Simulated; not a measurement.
# Yb4Fe2Si2O8, LDA: a self-consistent calculation at fixed positions

Program: an electronic-structure code (development build), plane waves with its own PAW datasets. The cell is a known structure type with other elements put in, at an estimated volume. It was generated, and needn't be a real material.

## Input

Lengths are in Å, energies in eV and positions fractional. Keys for the starting density, mixing and convergence are left out.

```yaml
crystal:
  lattice:
    - [6.805097, 0.0, 0.0]
    - [0.0, 5.801045, 0.0]
    - [0.0, 0.0, 5.389893]
  atoms:
    - { symbol: Yb, position: [0.24615, 0.33081, 0.00692] }
    - { symbol: Yb, position: [0.25385, 0.66919, 0.50692] }
    - { symbol: Yb, position: [0.75385, 0.33081, 0.00692] }
    - { symbol: Yb, position: [0.74615, 0.66919, 0.50692] }
    - { symbol: Fe, position: [0.5, 0.82806, 0.99801] }
    - { symbol: Fe, position: [0.0, 0.17194, 0.49801] }
    - { symbol: Si, position: [0.0, 0.83175, 0.00943] }
    - { symbol: Si, position: [0.5, 0.16825, 0.50943] }
    - { symbol: O, position: [0.21837, 0.68523, 0.89528] }
    - { symbol: O, position: [0.28163, 0.31477, 0.39528] }
    - { symbol: O, position: [0.78163, 0.68523, 0.89528] }
    - { symbol: O, position: [0.71837, 0.31477, 0.39528] }
    - { symbol: O, position: [0.0, 0.12537, 0.92156] }
    - { symbol: O, position: [0.5, 0.87463, 0.42156] }
    - { symbol: O, position: [0.5, 0.17326, 0.84733] }
    - { symbol: O, position: [0.0, 0.82674, 0.34733] }
kpoints:
  mp_grid: { grid: [3, 3, 4], shift: [0.5, 0.5, 0.5] }
magnetization:
  spin_polarized: false
scf:
  occupations: { method: fermi_dirac }
  lower_state_search: "off"
hamiltonian:
  pseudopotentials: { kind: paw }
  xc: lda
basis:
  ecutwfc: 420
```

## Result

- Free energy: -68751.1634 eV per cell, -4296.9477 eV per atom (its zero depends on the PAW datasets)
- Energy extrapolated to zero smearing: -68750.7724 eV per cell
- Valence electrons: 184
- k-points at the start of the run: 8
- Spin: not polarised

Electrons near each atom are the smooth valence density's integral over a sphere (radii in Å: Yb 1.40, Fe 1.40, Si 1.40, O 0.95). The spheres may overlap, only waves up to 11 Å⁻¹ are summed, and the values aren't ionic charges.

| Atom | Electrons |
|---|---|
| Yb 1 | 22.59 |
| Yb 2 | 22.59 |
| Yb 3 | 22.59 |
| Yb 4 | 22.59 |
| Fe 5 | 15.48 |
| Fe 6 | 15.48 |
| Si 7 | 4.84 |
| Si 8 | 4.84 |
| O 9 | 5.75 |
| O 10 | 5.75 |
| O 11 | 5.75 |
| O 12 | 5.75 |
| O 13 | 5.77 |
| O 14 | 5.77 |
| O 15 | 5.75 |
| O 16 | 5.75 |

Long-wave Fourier components of the smooth valence density, as its integral over the cell times exp(-iG·r), in electrons:

| h k l | d, Å | Re | Im |
|---|---|---|---|
| 0 1 0 | 5.801 | -20.9 | 0.00 |
| 1 1 0 | 4.415 | 0.00 | -16.5 |
| 1 -1 0 | 4.415 | 0.00 | 16.5 |
| 1 0 1 | 4.225 | -14.7 | -1.71 |
| 1 0 -1 | 4.225 | -14.7 | 1.71 |
| 0 1 1 | 3.949 | -3.63 | -36.8 |
| 0 1 -1 | 3.949 | 3.63 | -36.8 |
| 1 1 1 | 3.415 | -8.84 | -1.56 |
| 1 1 -1 | 3.415 | -8.84 | 1.56 |
| 1 -1 1 | 3.415 | -8.84 | -1.56 |
| 1 -1 -1 | 3.415 | -8.84 | 1.56 |
| 2 0 0 | 3.402 | -41.8 | 0.00 |
| 2 1 0 | 2.935 | 59.7 | 0.00 |
| 2 -1 0 | 2.935 | 59.7 | 0.00 |

This state isn't known to be the ground state.
